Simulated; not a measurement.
# K4H4O4, r2SCAN: a self-consistent calculation at fixed positions

Program: an electronic-structure code (development build), plane waves with its own PAW datasets. The cell is a slab in vacuum. It was generated, and needn't be a real material.

## Input

Lengths are in Å, energies in eV and positions fractional. Keys for the starting density, mixing and convergence are left out.

```yaml
crystal:
  lattice:
    - [7.958974, 0.0, 0.0]
    - [-2.036574, 5.645302, 0.0]
    - [0.0, 0.0, 19.02973941]
  atoms:
    - { symbol: K, position: [0.036155, 0.755072, 0.55255446] }
    - { symbol: K, position: [0.43301, 0.727584, 0.45473712] }
    - { symbol: K, position: [0.931044, 0.228824, 0.44905496] }
    - { symbol: K, position: [0.52987, 0.234902, 0.54610571] }
    - { symbol: H, position: [0.229387, 0.27497, 0.52665121] }
    - { symbol: H, position: [0.268719, 0.191475, 0.42524076] }
    - { symbol: H, position: [0.760989, 0.686413, 0.47445705] }
    - { symbol: H, position: [0.704191, 0.779052, 0.57475924] }
    - { symbol: O, position: [0.189122, 0.40807, 0.55557715] }
    - { symbol: O, position: [0.27904, 0.051477, 0.45435529] }
    - { symbol: O, position: [0.783918, 0.555223, 0.44425522] }
    - { symbol: O, position: [0.664975, 0.921615, 0.5463205] }
kpoints:
  mp_grid: { grid: [3, 3, 1], shift: [0.5, 0.5, 0.0] }
magnetization:
  spin_polarized: false
scf:
  occupations: { method: fermi_dirac }
hamiltonian:
  pseudopotentials: { kind: paw }
  xc: r2scan
basis:
  ecutwfc: 500
efield:
  axis: 3
  dipole_correction: true
```

## Result

- Free energy: -8510.9307 eV per cell, -709.2442 eV per atom (its zero depends on the PAW datasets)
- Energy extrapolated to zero smearing: -8510.9307 eV per cell
- Valence electrons: 64
- k-points at the start of the run: 5
- Spin: not polarised

Electrons near each atom are the smooth valence density's integral over a sphere (radii in Å: K 1.40, H 0.66, O 0.95). The spheres may overlap, only waves up to 11 Å⁻¹ are summed, and the values aren't ionic charges.

| Atom | Electrons |
|---|---|
| K 1 | 7.82 |
| K 2 | 7.86 |
| K 3 | 7.83 |
| K 4 | 7.87 |
| H 5 | 0.80 |
| H 6 | 0.92 |
| H 7 | 0.92 |
| H 8 | 0.74 |
| O 9 | 5.65 |
| O 10 | 5.73 |
| O 11 | 5.70 |
| O 12 | 5.64 |

Long-wave Fourier components of the smooth valence density, as its integral over the cell times exp(-iG·r), in electrons:

| h k l | d, Å | Re | Im |
|---|---|---|---|
| 0 0 1 | 19.030 | -60.1 | 0.16 |
| 0 0 2 | 9.515 | 49.3 | -0.25 |
| 1 0 0 | 7.487 | -0.90 | -0.69 |
| 1 0 1 | 6.967 | 1.76 | 0.42 |
| 1 0 -1 | 6.967 | 0.34 | 0.94 |
| 0 0 3 | 6.343 | -33.7 | 0.26 |
| 1 0 2 | 5.884 | -2.67 | -0.15 |
| 1 0 -2 | 5.884 | -0.26 | -1.14 |
| 0 1 0 | 5.645 | 1.07 | -0.31 |
| 1 -1 0 | 5.492 | -2.20 | -0.29 |
| 0 1 1 | 5.412 | -1.50 | 0.64 |
| 0 1 -1 | 5.412 | -0.82 | -0.04 |
| 1 -1 1 | 5.276 | 2.33 | 0.29 |
| 1 -1 -1 | 5.276 | 1.92 | 0.22 |

This state isn't known to be the ground state.
